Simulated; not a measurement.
# Tm2Pd4Si4, PBE: a self-consistent calculation at fixed positions

Program: an electronic-structure code (development build), plane waves with its own PAW datasets. The cell is strained, with displaced atoms. It was generated, and needn't be a real material.

## Input

Lengths are in Å, energies in eV and positions fractional. Keys for the starting density, mixing and convergence are left out.

```yaml
crystal:
  lattice:
    - [-2.053142, 2.05536, 5.022111]
    - [4.048243, 0.01637, -0.030858]
    - [2.085881, 6.124029, -4.991095]
  atoms:
    - { symbol: Tm, position: [0.008838, 0.995779, 0.992527] }
    - { symbol: Tm, position: [0.499794, 0.027456, 0.517683] }
    - { symbol: Pd, position: [0.122286, 0.239793, 0.620437] }
    - { symbol: Pd, position: [0.61544, 0.224168, 0.131521] }
    - { symbol: Pd, position: [0.403558, 0.7517, 0.877487] }
    - { symbol: Pd, position: [0.828921, 0.728627, 0.356464] }
    - { symbol: Si, position: [0.033242, 0.39023, 0.304846] }
    - { symbol: Si, position: [0.522651, 0.382969, 0.796454] }
    - { symbol: Si, position: [0.429584, 0.626039, 0.202862] }
    - { symbol: Si, position: [0.939743, 0.651992, 0.692504] }
kpoints:
  mp_grid: { grid: [4, 5, 3], shift: [0.0, 0.5, 0.0] }
magnetization:
  spin_polarized: true
scf:
  occupations: { method: fermi_dirac }
hamiltonian:
  pseudopotentials: { kind: paw }
  xc: pbe
basis:
  ecutwfc: 420
```

## Result

- Free energy: -56264.7096 eV per cell, -5626.4710 eV per atom (its zero depends on the PAW datasets)
- Energy extrapolated to zero smearing: -56264.4329 eV per cell
- Valence electrons: 134
- k-points at the start of the run: 31
- Spin: collinear
- Total spin moment of the cell: about 2.8 μB

Electrons near each atom are the smooth valence density's integral over a sphere (radii in Å: Tm 1.40, Pd 1.40, Si 1.40). The spheres may overlap, only waves up to 11 Å⁻¹ are summed, and the values aren't ionic charges. The spin moments are the program's own, from other spheres that don't overlap.

| Atom | Electrons | Spin moment, μB |
|---|---|---|
| Tm 1 | 20.82 | 1.41 |
| Tm 2 | 20.86 | 1.43 |
| Pd 3 | 17.82 | 0.01 |
| Pd 4 | 17.74 | 0.01 |
| Pd 5 | 17.76 | 0.01 |
| Pd 6 | 17.78 | 0.01 |
| Si 7 | 3.88 | 0.00 |
| Si 8 | 4.11 | 0.00 |
| Si 9 | 4.03 | 0.00 |
| Si 10 | 3.69 | 0.00 |

Long-wave Fourier components of the smooth valence density, as its integral over the cell times exp(-iG·r), in electrons:

| h k l | d, Å | Re | Im |
|---|---|---|---|
| 0 0 1 | 7.550 | 0.54 | 1.06 |
| 1 0 0 | 5.186 | -5.81 | 2.86 |
| 1 0 -1 | 4.998 | -21.8 | -1.32 |
| 1 0 1 | 3.795 | 33.0 | -1.28 |
| 0 0 2 | 3.775 | 26.0 | -2.62 |
| 1 -1 -1 | 3.772 | 29.2 | 1.63 |
| 0 1 0 | 3.732 | 31.3 | -2.08 |
| 1 0 -2 | 3.582 | 4.12 | -5.95 |
| 0 1 1 | 3.574 | 3.23 | 8.89 |
| 1 -1 0 | 3.569 | 2.96 | -0.88 |
| 1 -1 -2 | 3.208 | 2.33 | -9.00 |
| 0 1 -1 | 3.156 | 1.51 | 1.91 |
| 0 1 2 | 2.889 | -11.1 | -10.3 |
| 1 -1 1 | 2.865 | -10.1 | 2.10 |

This state isn't known to be the ground state. An open f shell has many self-consistent states, and a run often ends in a higher one.
